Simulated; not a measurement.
# Br2N2Hf2Cl4Bi2Ag2S2, PBEsol: a self-consistent calculation at fixed positions

Program: an electronic-structure code (development build), plane waves with its own PAW datasets. The cell is a stack of two films. It was generated, and needn't be a real material.

## Input

Lengths are in Å, energies in eV and positions fractional. Keys for the starting density, mixing and convergence are left out.

```yaml
crystal:
  lattice:
    - [3.956553, -0.019796, -0.013746]
    - [0.042757, -8.555856, 0.034327]
    - [-0.038876, -0.044947, 11.246251]
  atoms:
    - { symbol: Br, position: [0.592307, 0.726283, 0.23675] }
    - { symbol: Br, position: [0.072514, 0.048567, 0.079291] }
    - { symbol: "N", position: [0.584073, 0.344495, 0.23725] }
    - { symbol: "N", position: [0.084251, 0.420774, 0.079328] }
    - { symbol: Hf, position: [0.586332, 0.480215, 0.080801] }
    - { symbol: Hf, position: [0.072543, 0.276829, 0.236347] }
    - { symbol: Cl, position: [0.225494, 0.730643, 0.502262] }
    - { symbol: Cl, position: [0.744973, 0.225908, 0.730955] }
    - { symbol: Cl, position: [0.747763, 0.855658, 0.728503] }
    - { symbol: Cl, position: [0.219015, 0.358391, 0.500888] }
    - { symbol: Bi, position: [0.229712, 0.04336, 0.568658] }
    - { symbol: Bi, position: [0.738596, 0.5505, 0.658659] }
    - { symbol: Ag, position: [0.230306, 0.797262, 0.904393] }
    - { symbol: Ag, position: [0.235438, 0.296372, 0.91447] }
    - { symbol: S, position: [0.730386, 0.043779, 0.408529] }
    - { symbol: S, position: [0.218354, 0.543971, 0.817755] }
kpoints:
  mp_grid: { grid: [5, 2, 2], shift: [0.5, 0.0, 0.0] }
magnetization:
  spin_polarized: false
scf:
  occupations: { method: fermi_dirac }
  lower_state_search: "off"
hamiltonian:
  pseudopotentials: { kind: paw }
  xc: pbesol
basis:
  ecutwfc: 420
```

## Result

- Free energy: -82978.2056 eV per cell, -5186.1378 eV per atom (its zero depends on the PAW datasets)
- Energy extrapolated to zero smearing: -82978.2041 eV per cell
- Valence electrons: 184
- k-points at the start of the run: 12
- Spin: not polarised

Electrons near each atom are the smooth valence density's integral over a sphere (radii in Å: Br 1.40, N 1.02, Hf 1.40, Cl 1.28, Bi 1.40, Ag 1.40, S 1.32). The spheres may overlap, only waves up to 11 Å⁻¹ are summed, and the values aren't ionic charges.

| Atom | Electrons |
|---|---|
| Br 1 | 5.99 |
| Br 2 | 6.07 |
| N 3 | 4.97 |
| N 4 | 5.04 |
| Hf 5 | 24.31 |
| Hf 6 | 24.16 |
| Cl 7 | 6.14 |
| Cl 8 | 6.17 |
| Cl 9 | 6.19 |
| Cl 10 | 6.16 |
| Bi 11 | 12.61 |
| Bi 12 | 12.58 |
| Ag 13 | 17.90 |
| Ag 14 | 18.08 |
| S 15 | 5.19 |
| S 16 | 5.44 |

Long-wave Fourier components of the smooth valence density, as its integral over the cell times exp(-iG·r), in electrons:

| h k l | d, Å | Re | Im |
|---|---|---|---|
| 0 0 1 | 11.246 | 27.9 | -1.26 |
| 0 1 0 | 8.555 | -29.8 | -28.3 |
| 0 1 1 | 6.835 | -54.7 | 3.76 |
| 0 1 -1 | 6.783 | 1.39 | -18.0 |
| 0 0 2 | 5.623 | 1.12 | -18.3 |
| 0 1 2 | 4.716 | -5.17 | 31.9 |
| 0 1 -2 | 4.682 | 11.7 | -8.01 |
| 0 2 0 | 4.278 | -12.7 | 23.9 |
| 0 2 1 | 4.009 | 0.08 | 29.5 |
| 0 2 -1 | 3.987 | -15.9 | 20.0 |
| 1 0 0 | 3.956 | 6.38 | -27.0 |
| 0 0 3 | 3.749 | -11.4 | 25.3 |
| 1 0 -1 | 3.740 | -13.0 | -8.84 |
| 1 0 1 | 3.724 | 0.07 | -15.8 |

This state isn't known to be the ground state.
